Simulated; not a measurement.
# NiMn3NGdC, a composed functional +U: a self-consistent calculation at fixed positions

Program: an electronic-structure code (development build), plane waves with its own PAW datasets. The cell is a stack of two films. It was generated, and needn't be a real material.

## Input

Lengths are in Å, energies in eV and positions fractional. Keys for the starting density, mixing and convergence are left out.

```yaml
crystal:
  lattice:
    - [3.732158, 0.019988, 0.030285]
    - [0.019988, 3.73532, 0.032186]
    - [0.058482, 0.062153, 7.332929]
  atoms:
    - { symbol: Ni, position: [0.298195, 0.793099, 0.468612], spin: 2.0 }
    - { symbol: Mn, position: [0.296083, 0.252341, 0.151885], spin: 4.5 }
    - { symbol: Mn, position: [0.795179, 0.714677, 0.140912], spin: 4.5 }
    - { symbol: Mn, position: [0.792057, 0.246694, 0.45136], spin: 4.5 }
    - { symbol: "N", position: [0.740808, 0.277278, 0.147254], spin: 0.0 }
    - { symbol: Gd, position: [0.231207, 0.728264, 0.812358], spin: 7.0 }
    - { symbol: C, position: [0.71546, 0.242145, 0.763814], spin: 0.0 }
kpoints:
  mp_grid: { grid: [5, 5, 3], shift: [0.0, 0.0, 0.5] }
magnetization:
  spin_polarized: true
scf:
  occupations: { method: fermi_dirac, width: 0.1136 }
hamiltonian:
  pseudopotentials: { kind: paw }
  xc: { exchange: r2scan, correlation: pbesol }
  hubbard:
    projectors: all-electron-ortho-atomic
    sites:
      - { species: Gd, l: f, u_eff: 4.45 }
      - { species: Mn, l: d, u_eff: 5.27 }
      - { species: Ni, l: d, u_eff: 1.38 }
basis:
  ecutwfc: 500
```

## Result

- Free energy: -27559.6140 eV per cell, -3937.0877 eV per atom (its zero depends on the PAW datasets)
- Energy extrapolated to zero smearing: -27559.5673 eV per cell
- Valence electrons: 90
- k-points at the start of the run: 38
- Spin: collinear
- Total spin moment of the cell: about 11.6 μB

Electrons near each atom are the smooth valence density's integral over a sphere (radii in Å: Ni 1.38, Mn 1.40, N 1.02, Gd 1.40, C 1.06). The spheres may overlap, only waves up to 11 Å⁻¹ are summed, and the values aren't ionic charges. The spin moments are the program's own, from other spheres that don't overlap.

| Atom | Electrons | Spin moment, μB |
|---|---|---|
| Ni 1 | 17.65 | 0.15 |
| Mn 2 | 15.23 | 3.18 |
| Mn 3 | 15.29 | -3.10 |
| Mn 4 | 14.07 | 4.18 |
| N 5 | 5.55 | -0.05 |
| Gd 6 | 15.81 | 7.03 |
| C 7 | 3.45 | -0.49 |

Long-wave Fourier components of the smooth valence density, as its integral over the cell times exp(-iG·r), in electrons:

| h k l | d, Å | Re | Im |
|---|---|---|---|
| 0 0 1 | 7.331 | -3.92 | -14.8 |
| 0 1 0 | 3.735 | -0.68 | 7.93 |
| 1 0 0 | 3.732 | -0.96 | -8.44 |
| 0 0 2 | 3.666 | 4.39 | -4.56 |
| 0 1 1 | 3.351 | -18.5 | -0.47 |
| 1 0 1 | 3.347 | 12.7 | 3.23 |
| 0 1 -1 | 3.305 | 5.17 | -1.33 |
| 1 0 -1 | 3.304 | -8.80 | 1.28 |
| 1 1 0 | 2.654 | 15.5 | -3.29 |
| 0 1 2 | 2.639 | -3.47 | 4.66 |
| 1 0 2 | 2.636 | 7.52 | 1.87 |
| 1 -1 0 | 2.626 | -18.6 | -5.04 |
| 1 0 -2 | 2.594 | -10.2 | 0.29 |
| 0 1 -2 | 2.594 | 12.8 | -1.93 |

This state isn't known to be the ground state.
